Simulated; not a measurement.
# Ag4Y2, a composed functional: a self-consistent calculation at fixed positions

Program: an electronic-structure code (development build), plane waves with its own PAW datasets. The cell is a known structure type with other elements put in, at an estimated volume, with no exact symmetry. It was generated, and needn't be a real material.

## Input

Lengths are in Å, energies in eV and positions fractional. Keys for the starting density, mixing and convergence are left out.

```yaml
crystal:
  lattice:
    - [4.25756674, -0.00847866, 0.00565311]
    - [2.14411948, -7.62583794, 0.01429649]
    - [-0.00552855, 0.00620154, -4.15990701]
  atoms:
    - { symbol: Ag, position: [0.460356, 0.134774, 0.736239] }
    - { symbol: Ag, position: [0.582088, 0.842742, 0.265548] }
    - { symbol: "Y", position: [0.081838, 0.791189, 0.764292] }
    - { symbol: "Y", position: [0.892566, 0.195375, 0.220826] }
    - { symbol: Ag, position: [0.756838, 0.498588, 0.738206] }
    - { symbol: Ag, position: [0.262988, 0.488744, 0.255607] }
kpoints:
  mp_grid: { grid: [5, 3, 4], shift: [0.5, 0.5, 0.0] }
magnetization:
  spin_polarized: false
scf:
  occupations: { method: fermi_dirac, width: 0.0143 }
  lower_state_search: "off"
hamiltonian:
  pseudopotentials: { kind: paw }
  xc: { exchange: { slater: 0.77, rpbe: 0.23 }, correlation: lyp }
basis:
  ecutwfc: 420
```

## Result

- Free energy: -37258.1730 eV per cell, -6209.6955 eV per atom (its zero depends on the PAW datasets)
- Energy extrapolated to zero smearing: -37258.1717 eV per cell
- Valence electrons: 98
- k-points at the start of the run: 31
- Spin: not polarised

Electrons near each atom are the smooth valence density's integral over a sphere (radii in Å: Ag 1.40, Y 1.40). The spheres may overlap, only waves up to 11 Å⁻¹ are summed, and the values aren't ionic charges.

| Atom | Electrons |
|---|---|
| Ag 1 | 18.10 |
| Ag 2 | 18.09 |
| Y 3 | 8.83 |
| Y 4 | 8.83 |
| Ag 5 | 18.04 |
| Ag 6 | 18.04 |

Long-wave Fourier components of the smooth valence density, as the integral over the cell of the density times exp(-iG·r), in electrons:

| h k l | d, Å | Re | Im |
|---|---|---|---|
| 0 1 0 | 7.622 | -8.27 | 0.35 |
| 0 0 1 | 4.160 | -2.53 | 0.08 |
| 1 1 0 | 4.105 | -15.4 | 3.02 |
| 1 0 0 | 4.096 | -16.8 | 4.73 |
| 0 2 0 | 3.811 | 10.7 | 0.33 |
| 0 1 -1 | 3.656 | -9.20 | -1.86 |
| 0 1 1 | 3.647 | 10.2 | 0.38 |
| 1 2 0 | 3.270 | -6.10 | -0.68 |
| 1 -1 0 | 3.257 | -8.94 | 1.21 |
| 1 1 -1 | 2.927 | -2.88 | 0.75 |
| 1 0 -1 | 2.921 | 13.1 | -1.26 |
| 1 1 1 | 2.917 | 8.97 | -0.21 |
| 1 0 1 | 2.916 | -6.79 | 0.34 |
| 0 2 -1 | 2.814 | -20.7 | -3.30 |

This state isn't known to be the ground state.
